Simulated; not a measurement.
# Tl6Ga6Se12, a composed functional: a self-consistent calculation at fixed positions

Program: an electronic-structure code (development build), plane waves with its own PAW datasets. The cell is a slab in vacuum. It was generated, and needn't be a real material.

## Input

Lengths are in Å, energies in eV and positions fractional. Keys for the starting density, mixing and convergence are left out.

```yaml
crystal:
  lattice:
    - [6.372865, 0.0, 0.0]
    - [3.149311, 5.856808, 0.0]
    - [0.0, 0.0, 29.352]
  atoms:
    - { symbol: Tl, position: [0.288183, 0.993016, 0.014479] }
    - { symbol: Tl, position: [0.807072, 0.889729, 0.218694] }
    - { symbol: Tl, position: [0.287942, 0.80193, 0.420188] }
    - { symbol: Tl, position: [0.787414, 0.976986, 0.020718] }
    - { symbol: Tl, position: [0.274499, 0.917675, 0.218399] }
    - { symbol: Tl, position: [0.789847, 0.794182, 0.411888] }
    - { symbol: Ga, position: [0.499546, 0.461013, 0.118486] }
    - { symbol: Ga, position: [0.04424, 0.352551, 0.323708] }
    - { symbol: Ga, position: [0.496738, 0.292161, 0.512747] }
    - { symbol: Ga, position: [0.029599, 0.455705, 0.118023] }
    - { symbol: Ga, position: [0.540018, 0.366099, 0.315394] }
    - { symbol: Ga, position: [0.996588, 0.302902, 0.517858] }
    - { symbol: Se, position: [0.277444, 0.43098, 0.182305] }
    - { symbol: Se, position: [0.775076, 0.344499, 0.371694] }
    - { symbol: Se, position: [0.26607, 0.267381, 0.576347] }
    - { symbol: Se, position: [0.96513, 0.128636, 0.115504] }
    - { symbol: Se, position: [0.427292, 0.067587, 0.321401] }
    - { symbol: Se, position: [0.908476, 0.969778, 0.511009] }
    - { symbol: Se, position: [0.286729, 0.503802, 0.055387] }
    - { symbol: Se, position: [0.810167, 0.357816, 0.249475] }
    - { symbol: Se, position: [0.270836, 0.324149, 0.456588] }
    - { symbol: Se, position: [0.626704, 0.780702, 0.118635] }
    - { symbol: Se, position: [0.096515, 0.684632, 0.320255] }
    - { symbol: Se, position: [0.604153, 0.607737, 0.522801] }
kpoints:
  mp_grid: { grid: [3, 3, 1], shift: [0.0, 0.5, 0.0] }
magnetization:
  spin_polarized: false
scf:
  occupations: { method: fermi_dirac, width: 0.0708 }
  lower_state_search: "off"
hamiltonian:
  pseudopotentials: { kind: paw }
  xc: { exchange: r2scan, correlation: pbesol }
basis:
  ecutwfc: 500
```

## Result

- Free energy: -157431.2091 eV per cell, -6559.6337 eV per atom (its zero depends on the PAW datasets)
- Energy extrapolated to zero smearing: -157431.1590 eV per cell
- Valence electrons: 348
- k-points at the start of the run: 5
- Spin: not polarised

Electrons near each atom are the smooth valence density's integral over a sphere (radii in Å: Tl 1.40, Ga 1.40, Se 1.40). The spheres may overlap, only waves up to 11 Å⁻¹ are summed, and the values aren't ionic charges.

| Atom | Electrons |
|---|---|
| Tl 1 | 11.15 |
| Tl 2 | 11.16 |
| Tl 3 | 11.14 |
| Tl 4 | 11.15 |
| Tl 5 | 11.16 |
| Tl 6 | 11.18 |
| Ga 7 | 12.07 |
| Ga 8 | 12.35 |
| Ga 9 | 12.37 |
| Ga 10 | 12.07 |
| Ga 11 | 12.19 |
| Ga 12 | 12.09 |
| Se 13 | 15.07 |
| Se 14 | 15.33 |
| Se 15 | 15.01 |
| Se 16 | 15.01 |
| Se 17 | 15.17 |
| Se 18 | 14.99 |
| Se 19 | 15.17 |
| Se 20 | 15.04 |
| Se 21 | 15.27 |
| Se 22 | 15.03 |
| Se 23 | 15.06 |
| Se 24 | 15.01 |

Long-wave Fourier components of the smooth valence density, as the integral over the cell of the density times exp(-iG·r), in electrons:

| h k l | d, Å | Re | Im |
|---|---|---|---|
| 0 0 1 | 29.352 | -50.0 | -171 |
| 0 0 2 | 14.676 | 46.2 | -28.8 |
| 0 0 3 | 9.784 | -30.9 | -25.7 |
| 0 0 4 | 7.338 | 13.4 | -59.5 |
| 0 0 5 | 5.870 | -48.7 | 35.0 |
| 0 1 0 | 5.857 | -27.7 | -44.2 |
| 0 1 1 | 5.744 | 3.14 | 52.2 |
| 0 1 -1 | 5.744 | 22.9 | 8.86 |
| 1 0 0 | 5.613 | 3.87 | -16.4 |
| 1 1 0 | 5.583 | -7.84 | 11.5 |
| 1 0 1 | 5.513 | 1.62 | -11.2 |
| 1 0 -1 | 5.513 | -1.43 | 3.62 |
| 1 1 1 | 5.485 | 12.8 | -0.69 |
| 1 1 -1 | 5.485 | 6.25 | 7.60 |

This state isn't known to be the ground state.
